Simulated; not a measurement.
# LiCoO2, PBEsol with spin-orbit coupling: a self-consistent calculation at fixed positions

Program: an electronic-structure code (development build), plane waves with its own PAW datasets. The cell is strained, with displaced atoms. It was generated, and needn't be a real material.

## Input

Lengths are in Å, energies in eV and positions fractional. Keys for the starting density, mixing and convergence are left out.

```yaml
crystal:
  lattice:
    - [1.446903, 2.428648, 0.001327]
    - [-1.379355, 2.389649, 0.049842]
    - [-0.103225, -1.556953, 4.885653]
  atoms:
    - { symbol: Li, position: [0.518744, 0.522267, 0.514769] }
    - { symbol: Co, position: [0.024377, 0.98049, 0.008955], spin: 3, spin_axis: [-0.02013, -0.30357, 0.9526] }
    - { symbol: O, position: [0.260461, 0.230466, 0.781319] }
    - { symbol: O, position: [0.732276, 0.741839, 0.203075] }
kpoints:
  mp_grid: { grid: [7, 7, 4], shift: [0.0, 0.5, 0.5] }
magnetization:
  noncollinear: true
  spin_orbit: true
scf:
  occupations: { method: fermi_dirac }
hamiltonian:
  pseudopotentials: { kind: paw_fr }
  xc: pbesol
basis:
  ecutwfc: 420
```

## Result

- Free energy: -6418.7498 eV per cell, -1604.6874 eV per atom (its zero depends on the PAW datasets)
- Energy extrapolated to zero smearing: -6418.7473 eV per cell
- Valence electrons: 32
- k-points at the start of the run: 196
- Spin: spinor wavefunctions, with every site's spin moment under 0.01 μB

Electrons near each atom are the smooth valence density's integral over a sphere (radii in Å: Li 1.40, Co 1.39, O 0.95). The spheres may overlap, only waves up to 11 Å⁻¹ are summed, and the values aren't ionic charges.

| Atom | Electrons |
|---|---|
| Li 1 | 3.24 |
| Co 2 | 18.02 |
| O 3 | 5.69 |
| O 4 | 5.73 |

Long-wave Fourier components of the smooth valence density, as its integral over the cell times exp(-iG·r), in electrons:

| h k l | d, Å | Re | Im |
|---|---|---|---|
| 0 0 1 | 4.900 | 15.1 | -0.46 |
| 0 0 2 | 2.450 | 6.01 | -2.24 |
| 1 0 0 | 2.425 | 8.65 | -1.51 |
| 0 1 0 | 2.390 | 9.51 | 1.60 |
| 1 1 -1 | 2.368 | 7.88 | 0.48 |
| 1 0 -1 | 2.352 | 5.23 | -0.91 |
| 1 1 0 | 2.303 | 5.16 | -1.55 |
| 0 1 -1 | 2.261 | 5.26 | 1.55 |
| 0 1 1 | 2.051 | 17.2 | 1.11 |
| 1 0 1 | 2.031 | 16.7 | -1.93 |
| 1 1 -2 | 1.995 | 16.4 | 0.75 |
| 1 0 -2 | 1.907 | 5.59 | -0.31 |
| 1 1 1 | 1.883 | 6.14 | -0.54 |
| 0 1 -2 | 1.827 | 4.55 | 2.02 |

This state isn't known to be the ground state.
